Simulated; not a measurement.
# Ni2As2, a composed functional: a self-consistent calculation at fixed positions

Program: an electronic-structure code (development build), plane waves with its own PAW datasets. The cell matches entry 1011052 of the Crystallography Open Database, at 0.971 times its volume per atom.

## Input

Lengths are in Å, energies in eV and positions fractional. Keys for the starting density, mixing and convergence are left out.

```yaml
crystal:
  lattice:
    - [3.53487197, 0.0, 0.0]
    - [-1.76743599, 3.06128824, 0.0]
    - [0.0, 0.0, 5.0498171]
  atoms:
    - { symbol: Ni, position: [0.0, 0.0, 0.0], spin: 2.0 }
    - { symbol: Ni, position: [0.0, 0.0, 0.5], spin: 2.0 }
    - { symbol: As, position: [0.3333, 0.6667, 0.25] }
    - { symbol: As, position: [0.6666, 0.3333, 0.75] }
kpoints:
  mp_grid: { grid: [6, 6, 4], shift: [0, 0, 0] }
magnetization:
  spin_polarized: true
scf:
  occupations: { method: fermi_dirac, width: 0.0263 }
hamiltonian:
  pseudopotentials: { kind: paw }
  xc:
    exchange: pbe
    correlation: pbe
    exx: [{ coeff: 0.302, omega: 1.16 }, { coeff: 0.037 }]
basis:
  ecutwfc: 420
```

## Result

- Free energy: -21390.8069 eV per cell, -5347.7017 eV per atom (its zero depends on the PAW datasets)
- Energy extrapolated to zero smearing: -21390.8061 eV per cell
- Valence electrons: 66
- k-points at the start of the run: 39
- Spin: collinear
- Total spin moment of the cell: about 0.1 μB

Electrons near each atom are the smooth valence density's integral over a sphere (radii in Å: Ni 1.38, As 1.40). The spheres may overlap, only waves up to 11 Å⁻¹ are summed, and the values aren't ionic charges. The spin moments are the program's own, from other spheres that don't overlap.

| Atom | Electrons | Spin moment, μB |
|---|---|---|
| Ni 1 | 18.20 | 0.04 |
| Ni 2 | 18.20 | 0.04 |
| As 3 | 14.32 | 0.00 |
| As 4 | 14.32 | 0.00 |

Long-wave Fourier components of the smooth valence density, as its integral over the cell times exp(-iG·r), in electrons:

| h k l | d, Å | Re | Im |
|---|---|---|---|
| 1 0 0 | 3.061 | 17.4 | 0.00 |
| 1 -1 0 | 3.061 | 17.4 | 0.00 |
| 0 1 0 | 3.061 | 17.4 | 0.00 |
| 1 0 1 | 2.618 | -15.7 | 0.00 |
| 1 0 -1 | 2.618 | 15.7 | 0.00 |
| 1 -1 1 | 2.618 | 15.7 | 0.00 |
| 1 -1 -1 | 2.618 | -15.7 | 0.00 |
| 0 1 1 | 2.618 | 15.7 | 0.00 |
| 0 1 -1 | 2.618 | -15.7 | 0.00 |
| 0 0 2 | 2.525 | 7.21 | 0.00 |
| 1 0 2 | 1.948 | 27.5 | 0.00 |
| 1 0 -2 | 1.948 | 27.5 | 0.00 |
| 1 -1 2 | 1.948 | 27.5 | 0.00 |
| 1 -1 -2 | 1.948 | 27.5 | 0.00 |

This state isn't known to be the ground state.
